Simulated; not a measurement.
# W2Si3Ge, a composed functional: a self-consistent calculation at fixed positions

Program: an electronic-structure code (development build), plane waves with its own PAW datasets. The cell is a crystal's, with a point defect. It was generated, and needn't be a real material.

## Input

Lengths are in Å, energies in eV and positions fractional. Keys for the starting density, mixing and convergence are left out.

```yaml
crystal:
  lattice:
    - [-0.012059, 6.263644, -0.091848]
    - [3.160971, -0.00603, -0.018123]
    - [1.599701, 1.619229, -3.921178]
  atoms:
    - { symbol: W, position: [0.005996, 0.882672, 0.990142] }
    - { symbol: W, position: [0.47864, 0.936333, 0.014149] }
    - { symbol: Si, position: [0.191057, 0.299016, 0.294456] }
    - { symbol: Ge, position: [0.665588, 0.31681, 0.297287] }
    - { symbol: Si, position: [0.313712, 0.64101, 0.690217] }
    - { symbol: Si, position: [0.870884, 0.649682, 0.648724] }
kpoints:
  mp_grid: { grid: [3, 6, 5], shift: [0.0, 0.5, 0.5] }
magnetization:
  spin_polarized: false
scf:
  occupations: { method: gaussian, width: 0.0426 }
  lower_state_search: "off"
hamiltonian:
  pseudopotentials: { kind: paw }
  xc: { exchange: rpbe, correlation: vwn5 }
basis:
  ecutwfc: 420
```

## Result

- Free energy: -27260.6828 eV per cell, -4543.4471 eV per atom (its zero depends on the PAW datasets)
- Energy extrapolated to zero smearing: -27260.6828 eV per cell
- Valence electrons: 54
- k-points at the start of the run: 45
- Spin: not polarised

Electrons near each atom are the smooth valence density's integral over a sphere (radii in Å: W 1.40, Si 1.40, Ge 1.40). The spheres may overlap, only waves up to 11 Å⁻¹ are summed, and the values aren't ionic charges.

| Atom | Electrons |
|---|---|
| W 1 | 13.25 |
| W 2 | 13.11 |
| Si 3 | 4.47 |
| Ge 4 | 13.68 |
| Si 5 | 4.33 |
| Si 6 | 3.96 |

Long-wave Fourier components of the smooth valence density, as its integral over the cell times exp(-iG·r), in electrons:

| h k l | d, Å | Re | Im |
|---|---|---|---|
| 1 0 0 | 5.751 | -4.30 | 5.44 |
| 1 0 1 | 4.051 | 8.90 | 2.39 |
| 0 0 1 | 3.888 | 13.3 | -9.34 |
| 0 1 1 | 2.940 | 3.00 | 12.5 |
| 2 0 1 | 2.934 | 6.12 | 7.51 |
| 0 1 0 | 2.916 | 6.50 | -0.27 |
| 2 0 0 | 2.875 | 7.81 | -5.84 |
| 1 1 1 | 2.783 | -2.92 | -6.45 |
| 1 -1 0 | 2.782 | -6.71 | -10.1 |
| 1 0 -1 | 2.754 | -5.85 | -8.78 |
| 1 -1 -1 | 2.478 | 5.91 | -5.43 |
| 1 1 0 | 2.451 | 7.45 | 1.96 |
| 2 -1 0 | 2.229 | 16.8 | -5.15 |
| 2 1 1 | 2.220 | 15.9 | 8.53 |

This state isn't known to be the ground state.
